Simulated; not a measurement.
# Cl8CoLi6, r2SCAN: a self-consistent calculation at fixed positions

Program: an electronic-structure code (development build), plane waves with its own PAW datasets. The cell is a known structure type with other elements put in, at an estimated volume. It was generated, and needn't be a real material.

## Input

Lengths are in Å, energies in eV and positions fractional. Keys for the starting density, mixing and convergence are left out.

```yaml
crystal:
  lattice:
    - [0.0, 5.10657831, 5.10657831]
    - [5.10657831, 0.0, 5.10657831]
    - [5.10657831, 5.10657831, 0.0]
  atoms:
    - { symbol: Cl, position: [0.25, 0.25, 0.25] }
    - { symbol: Cl, position: [0.75, 0.75, 0.75] }
    - { symbol: Co, position: [0.0, 0.0, 0.0] }
    - { symbol: Li, position: [0.5, 0.0, 0.0] }
    - { symbol: Li, position: [0.5, 0.0, 0.5] }
    - { symbol: Li, position: [0.0, 0.5, 0.5] }
    - { symbol: Li, position: [0.0, 0.5, 0.0] }
    - { symbol: Li, position: [0.5, 0.5, 0.0] }
    - { symbol: Li, position: [0.0, 0.0, 0.5] }
    - { symbol: Cl, position: [0.755, 0.245, 0.245] }
    - { symbol: Cl, position: [0.245, 0.755, 0.245] }
    - { symbol: Cl, position: [0.245, 0.755, 0.755] }
    - { symbol: Cl, position: [0.755, 0.245, 0.755] }
    - { symbol: Cl, position: [0.245, 0.245, 0.755] }
    - { symbol: Cl, position: [0.755, 0.755, 0.245] }
kpoints:
  mp_grid: { grid: [3, 3, 3], shift: [0.0, 0.0, 0.0] }
magnetization:
  spin_polarized: false
scf:
  occupations: { method: gaussian, width: 0.2099 }
  lower_state_search: "off"
hamiltonian:
  pseudopotentials: { kind: paw }
  xc: r2scan
basis:
  ecutwfc: 500
```

## Result

- Free energy: -15056.7096 eV per cell, -1003.7806 eV per atom (its zero depends on the PAW datasets)
- Energy extrapolated to zero smearing: -15056.6301 eV per cell
- Valence electrons: 91
- k-points at the start of the run: 4
- Spin: not polarised

Electrons near each atom are the smooth valence density's integral over a sphere (radii in Å: Cl 1.28, Co 1.39, Li 1.40). The spheres may overlap, only waves up to 11 Å⁻¹ are summed, and the values aren't ionic charges.

| Atom | Electrons |
|---|---|
| Cl 1 | 6.29 |
| Cl 2 | 6.29 |
| Co 3 | 16.10 |
| Li 4 | 2.65 |
| Li 5 | 2.65 |
| Li 6 | 2.65 |
| Li 7 | 2.65 |
| Li 8 | 2.65 |
| Li 9 | 2.65 |
| Cl 10 | 6.26 |
| Cl 11 | 6.26 |
| Cl 12 | 6.26 |
| Cl 13 | 6.26 |
| Cl 14 | 6.26 |
| Cl 15 | 6.26 |

Long-wave Fourier components of the smooth valence density, as its integral over the cell times exp(-iG·r), in electrons:

| h k l | d, Å | Re | Im |
|---|---|---|---|
| 0 0 1 | 5.897 | 16.5 | 0.00 |
| 0 1 0 | 5.897 | 16.5 | 0.00 |
| 1 0 0 | 5.897 | 16.5 | 0.00 |
| 1 1 1 | 5.897 | 16.5 | 0.00 |
| 0 1 1 | 5.107 | 10.3 | 0.00 |
| 1 0 1 | 5.107 | 10.3 | 0.00 |
| 1 1 0 | 5.107 | 10.3 | 0.00 |
| 1 2 1 | 3.611 | 9.65 | 0.00 |
| 2 1 1 | 3.611 | 9.65 | 0.00 |
| 0 1 -1 | 3.611 | 9.65 | 0.00 |
| 1 0 -1 | 3.611 | 9.65 | 0.00 |
| 1 1 2 | 3.611 | 9.65 | 0.00 |
| 1 -1 0 | 3.611 | 9.65 | 0.00 |
| 0 1 2 | 3.079 | 12.4 | 0.00 |

This state isn't known to be the ground state.
